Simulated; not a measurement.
# SmBa2SbO6, PBE: a self-consistent calculation at fixed positions

Program: an electronic-structure code (development build), plane waves with its own PAW datasets. The cell is strained, with displaced atoms. It was generated, and needn't be a real material.

## Input

Lengths are in Å, energies in eV and positions fractional. Keys for the starting density, mixing and convergence are left out.

```yaml
crystal:
  lattice:
    - [-0.061206, 4.222829, 4.382121]
    - [4.330506, 0.031113, 4.289802]
    - [4.378346, 4.17835, -0.016727]
  atoms:
    - { symbol: Sm, position: [0.504652, 0.49981, 0.495243], spin: 5.0 }
    - { symbol: Ba, position: [0.249302, 0.25429, 0.244381] }
    - { symbol: Ba, position: [0.743059, 0.75397, 0.744112] }
    - { symbol: Sb, position: [0.996547, 0.995212, 0.010648] }
    - { symbol: O, position: [0.763597, 0.230118, 0.238871] }
    - { symbol: O, position: [0.239091, 0.757103, 0.233682] }
    - { symbol: O, position: [0.229776, 0.761214, 0.774138] }
    - { symbol: O, position: [0.77193, 0.234719, 0.766014] }
    - { symbol: O, position: [0.233397, 0.228671, 0.764262] }
    - { symbol: O, position: [0.760671, 0.7651, 0.243921] }
kpoints:
  mp_grid: { grid: [4, 4, 4], shift: [0.5, 0.0, 0.5] }
magnetization:
  spin_polarized: true
scf:
  occupations: { method: fermi_dirac }
hamiltonian:
  pseudopotentials: { kind: paw }
  xc: pbe
basis:
  ecutwfc: 420
```

## Result

- Free energy: -30042.8327 eV per cell, -3004.2833 eV per atom (its zero depends on the PAW datasets)
- Energy extrapolated to zero smearing: -30042.7692 eV per cell
- Valence electrons: 87
- k-points at the start of the run: 32
- Spin: collinear
- Total spin moment of the cell: about 5.0 μB

Electrons near each atom are the smooth valence density's integral over a sphere (radii in Å: Sm 1.40, Ba 1.40, Sb 1.40, O 0.95). The spheres may overlap, only waves up to 11 Å⁻¹ are summed, and the values aren't ionic charges. The spin moments are the program's own, from other spheres that don't overlap.

| Atom | Electrons | Spin moment, μB |
|---|---|---|
| Sm 1 | 13.88 | 4.86 |
| Ba 2 | 7.34 | 0.00 |
| Ba 3 | 7.34 | 0.00 |
| Sb 4 | 13.84 | 0.00 |
| O 5 | 5.68 | -0.02 |
| O 6 | 5.73 | -0.02 |
| O 7 | 5.66 | -0.03 |
| O 8 | 5.72 | -0.02 |
| O 9 | 5.66 | -0.02 |
| O 10 | 5.69 | -0.02 |

Long-wave Fourier components of the smooth valence density, as its integral over the cell times exp(-iG·r), in electrons:

| h k l | d, Å | Re | Im |
|---|---|---|---|
| 1 0 0 | 5.043 | 2.47 | 0.58 |
| 0 0 1 | 4.972 | 2.48 | -1.16 |
| 1 1 1 | 4.952 | 3.86 | -0.16 |
| 0 1 0 | 4.903 | 2.56 | 0.40 |
| 0 1 1 | 4.384 | 22.0 | 0.20 |
| 1 1 0 | 4.343 | 22.0 | 0.29 |
| 1 0 1 | 4.184 | 21.9 | -1.08 |
| 1 0 -1 | 3.124 | 16.2 | -1.14 |
| 1 2 1 | 3.047 | 15.9 | -0.22 |
| 2 1 1 | 3.040 | 15.9 | 0.58 |
| 1 -1 0 | 3.031 | 15.6 | 0.60 |
| 1 1 2 | 3.023 | 15.6 | 0.29 |
| 0 1 -1 | 2.987 | 15.2 | 0.16 |
| 1 -1 -1 | 2.654 | -1.35 | 0.81 |

This state isn't known to be the ground state. An open f shell has many self-consistent states, and a run often ends in a higher one.
